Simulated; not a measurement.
# Hg10Al4, PBE: a self-consistent calculation at fixed positions

Program: an electronic-structure code (development build), plane waves with its own PAW datasets. The cell is a known structure type with other elements put in, then strained and with its atoms displaced. It was generated, and needn't be a real material.

## Input

Lengths are in Å, energies in eV and positions fractional. Keys for the starting density, mixing and convergence are left out.

```yaml
crystal:
  lattice:
    - [9.778088, -0.002556, 0.068365]
    - [-0.002556, 9.765967, 0.019272]
    - [0.021005, 0.005921, 2.973357]
  atoms:
    - { symbol: Hg, position: [0.061939, 0.19224, 0.996334] }
    - { symbol: Hg, position: [0.787935, 0.059955, 0.014344] }
    - { symbol: Hg, position: [0.928069, 0.800294, 0.973612] }
    - { symbol: Hg, position: [0.150599, 0.928945, 0.952267] }
    - { symbol: Hg, position: [0.574499, 0.298287, 0.9944] }
    - { symbol: Hg, position: [0.333162, 0.41904, 0.946468] }
    - { symbol: Hg, position: [0.440913, 0.668565, 0.907789] }
    - { symbol: Hg, position: [0.68303, 0.575022, 0.035911] }
    - { symbol: Al, position: [0.204975, 0.653194, 0.455181] }
    - { symbol: Al, position: [0.297914, 0.206012, 0.413103] }
    - { symbol: Al, position: [0.796538, 0.297583, 0.511733] }
    - { symbol: Al, position: [0.648061, 0.862567, 0.499121] }
    - { symbol: Hg, position: [0.018992, 0.490221, 0.000818] }
    - { symbol: Hg, position: [0.514029, 0.046076, 0.947381] }
kpoints:
  mp_grid: { grid: [2, 2, 6], shift: [0.5, 0.5, 0.0] }
magnetization:
  spin_polarized: false
scf:
  occupations: { method: fermi_dirac }
  lower_state_search: "off"
hamiltonian:
  pseudopotentials: { kind: paw }
  xc: pbe
basis:
  ecutwfc: 420
```

## Result

- Free energy: -140278.4580 eV per cell, -10019.8899 eV per atom (its zero depends on the PAW datasets)
- Energy extrapolated to zero smearing: -140278.3761 eV per cell
- Valence electrons: 212
- k-points at the start of the run: 12
- Spin: not polarised

Electrons near each atom are the smooth valence density's integral over a sphere (radii in Å: Hg 1.40, Al 1.40). The spheres may overlap, only waves up to 11 Å⁻¹ are summed, and the values aren't ionic charges.

| Atom | Electrons |
|---|---|
| Hg 1 | 18.73 |
| Hg 2 | 18.83 |
| Hg 3 | 18.70 |
| Hg 4 | 18.72 |
| Hg 5 | 18.92 |
| Hg 6 | 18.90 |
| Hg 7 | 18.81 |
| Hg 8 | 18.67 |
| Al 9 | 1.97 |
| Al 10 | 2.13 |
| Al 11 | 2.05 |
| Al 12 | 2.03 |
| Hg 13 | 18.63 |
| Hg 14 | 18.86 |

Long-wave Fourier components of the smooth valence density, as its integral over the cell times exp(-iG·r), in electrons:

| h k l | d, Å | Re | Im |
|---|---|---|---|
| 1 0 0 | 9.777 | -2.51 | 5.70 |
| 0 1 0 | 9.766 | -1.66 | -8.12 |
| 1 -1 0 | 6.912 | 17.3 | -0.44 |
| 1 1 0 | 6.908 | 13.2 | 15.8 |
| 2 0 0 | 4.889 | 32.6 | -14.2 |
| 0 2 0 | 4.883 | 19.7 | -10.5 |
| 2 -1 0 | 4.372 | 17.8 | -6.70 |
| 2 1 0 | 4.371 | -23.2 | -11.4 |
| 1 -2 0 | 4.370 | -24.2 | -16.0 |
| 1 2 0 | 4.367 | 23.9 | 16.2 |
| 2 -2 0 | 3.456 | -17.9 | -2.04 |
| 2 2 0 | 3.454 | -24.1 | -10.8 |
| 3 0 0 | 3.259 | 4.36 | -16.6 |
| 0 3 0 | 3.255 | 2.88 | -4.26 |

This state isn't known to be the ground state.
